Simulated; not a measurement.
# Sr2Ir4, LDA with spin-orbit coupling: a self-consistent calculation at fixed positions

Program: an electronic-structure code (development build), plane waves with its own PAW datasets. The cell is strained, with displaced atoms. It was generated, and needn't be a real material.

## Input

Lengths are in Å, energies in eV and positions fractional. Keys for the starting density, mixing and convergence are left out.

```yaml
crystal:
  lattice:
    - [0.017369, 3.757447, 3.893303]
    - [4.055534, 0.001105, 3.909567]
    - [4.054228, 3.772405, 0.002411]
  atoms:
    - { symbol: Sr, position: [0.02554, 0.975942, 0.013063] }
    - { symbol: Sr, position: [0.246419, 0.265874, 0.257313] }
    - { symbol: Ir, position: [0.595719, 0.659216, 0.623728], spin: 1, spin_axis: [0.73209, 0.6812, 0.00044] }
    - { symbol: Ir, position: [0.111751, 0.669818, 0.602839], spin: 1, spin_axis: [0.73209, 0.6812, 0.00044] }
    - { symbol: Ir, position: [0.607904, 0.604833, 0.13262], spin: 1, spin_axis: [0.73209, 0.6812, 0.00044] }
    - { symbol: Ir, position: [0.598539, 0.149114, 0.6137], spin: 1, spin_axis: [0.73209, 0.6812, 0.00044] }
kpoints:
  mp_grid: { grid: [4, 4, 4], shift: [0.5, 0.5, 0.0] }
magnetization:
  noncollinear: true
  spin_orbit: true
scf:
  occupations: { method: fermi_dirac }
hamiltonian:
  pseudopotentials: { kind: paw_fr }
  xc: lda
basis:
  ecutwfc: 420
```

## Result

- Free energy: -53666.8831 eV per cell, -8944.4805 eV per atom (its zero depends on the PAW datasets)
- Energy extrapolated to zero smearing: -53666.7891 eV per cell
- Valence electrons: 88
- k-points at the start of the run: 64
- Spin: spinor wavefunctions, with every site's spin moment under 0.01 μB

Electrons near each atom are the smooth valence density's integral over a sphere (radii in Å: Sr 1.40, Ir 1.40). The spheres may overlap, only waves up to 11 Å⁻¹ are summed, and the values aren't ionic charges.

| Atom | Electrons |
|---|---|
| Sr 1 | 8.24 |
| Sr 2 | 8.24 |
| Ir 3 | 15.93 |
| Ir 4 | 15.93 |
| Ir 5 | 15.96 |
| Ir 6 | 15.94 |

Long-wave Fourier components of the smooth valence density, as its integral over the cell times exp(-iG·r), in electrons:

| h k l | d, Å | Re | Im |
|---|---|---|---|
| 1 1 1 | 4.509 | -8.71 | -14.6 |
| 0 1 0 | 4.508 | -10.1 | 14.5 |
| 0 0 1 | 4.507 | -14.7 | 8.79 |
| 1 0 0 | 4.483 | -15.0 | 7.02 |
| 0 1 1 | 4.046 | -4.29 | 1.66 |
| 1 1 0 | 3.900 | 4.73 | 0.51 |
| 1 0 1 | 3.764 | 1.57 | -1.03 |
| 1 2 1 | 2.815 | 7.58 | 1.90 |
| 1 0 -1 | 2.801 | 8.22 | 1.52 |
| 1 1 2 | 2.762 | 7.96 | -0.36 |
| 1 -1 0 | 2.750 | 8.22 | -3.50 |
| 0 1 -1 | 2.713 | 7.15 | -4.44 |
| 2 1 1 | 2.704 | 7.15 | 1.73 |
| 1 2 2 | 2.420 | 14.5 | -12.8 |

This state isn't known to be the ground state.
